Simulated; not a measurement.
# Re4Pd4B4, r2SCAN: a self-consistent calculation at fixed positions

Program: an electronic-structure code (development build), plane waves with its own PAW datasets. The cell is a known structure type with other elements put in, then strained and with its atoms displaced. It was generated, and needn't be a real material.

## Input

Lengths are in Å, energies in eV and positions fractional. Keys for the starting density, mixing and convergence are left out.

```yaml
crystal:
  lattice:
    - [5.57171, -0.039869, -0.039481]
    - [-0.022737, 3.274087, 0.033957]
    - [-0.045814, 0.069095, 6.554906]
  atoms:
    - { symbol: Re, position: [0.012905, 0.277107, 0.169709] }
    - { symbol: Re, position: [0.485064, 0.748316, 0.68161] }
    - { symbol: Re, position: [0.51113, 0.243597, 0.321887] }
    - { symbol: Re, position: [0.972001, 0.752804, 0.814537] }
    - { symbol: Pd, position: [0.135372, 0.242357, 0.560439] }
    - { symbol: Pd, position: [0.342984, 0.732423, 0.059565] }
    - { symbol: Pd, position: [0.661016, 0.253549, 0.94102] }
    - { symbol: Pd, position: [0.84996, 0.743457, 0.44674] }
    - { symbol: B, position: [0.765678, 0.251959, 0.608969] }
    - { symbol: B, position: [0.725349, 0.731179, 0.132875] }
    - { symbol: B, position: [0.259678, 0.252389, 0.867443] }
    - { symbol: B, position: [0.231997, 0.75302, 0.380823] }
kpoints:
  mp_grid: { grid: [3, 6, 3], shift: [0.5, 0.0, 0.0] }
magnetization:
  spin_polarized: false
scf:
  occupations: { method: fermi_dirac, width: 0.0164 }
  lower_state_search: "off"
hamiltonian:
  pseudopotentials: { kind: paw }
  xc: r2scan
basis:
  ecutwfc: 500
```

## Result

- Free energy: -72084.5334 eV per cell, -6007.0445 eV per atom (its zero depends on the PAW datasets)
- Energy extrapolated to zero smearing: -72084.5322 eV per cell
- Valence electrons: 144
- k-points at the start of the run: 28
- Spin: not polarised

Electrons near each atom are the smooth valence density's integral over a sphere (radii in Å: Re 1.40, Pd 1.40, B 1.15). The spheres may overlap, only waves up to 11 Å⁻¹ are summed, and the values aren't ionic charges.

| Atom | Electrons |
|---|---|
| Re 1 | 14.21 |
| Re 2 | 14.15 |
| Re 3 | 14.18 |
| Re 4 | 14.30 |
| Pd 5 | 18.74 |
| Pd 6 | 18.55 |
| Pd 7 | 18.60 |
| Pd 8 | 18.79 |
| B 9 | 3.62 |
| B 10 | 3.45 |
| B 11 | 3.37 |
| B 12 | 3.40 |

Long-wave Fourier components of the smooth valence density, as its integral over the cell times exp(-iG·r), in electrons:

| h k l | d, Å | Re | Im |
|---|---|---|---|
| 0 0 1 | 6.553 | -0.25 | 1.20 |
| 1 0 0 | 5.571 | 2.44 | 1.98 |
| 1 0 -1 | 4.274 | -11.3 | -1.70 |
| 1 0 1 | 4.216 | -14.3 | 0.84 |
| 0 0 2 | 3.277 | 14.6 | -1.74 |
| 0 1 0 | 3.273 | -2.90 | 0.05 |
| 0 1 1 | 2.953 | -11.4 | 1.09 |
| 0 1 -1 | 2.904 | 6.51 | -2.47 |
| 1 0 -2 | 2.842 | 23.6 | 2.79 |
| 1 -1 0 | 2.840 | -1.12 | 1.09 |
| 1 0 2 | 2.807 | -19.2 | -1.04 |
| 1 1 0 | 2.805 | 0.10 | -1.04 |
| 2 0 0 | 2.785 | 10.9 | 1.29 |
| 1 -1 -1 | 2.630 | -26.4 | -0.37 |

This state isn't known to be the ground state.
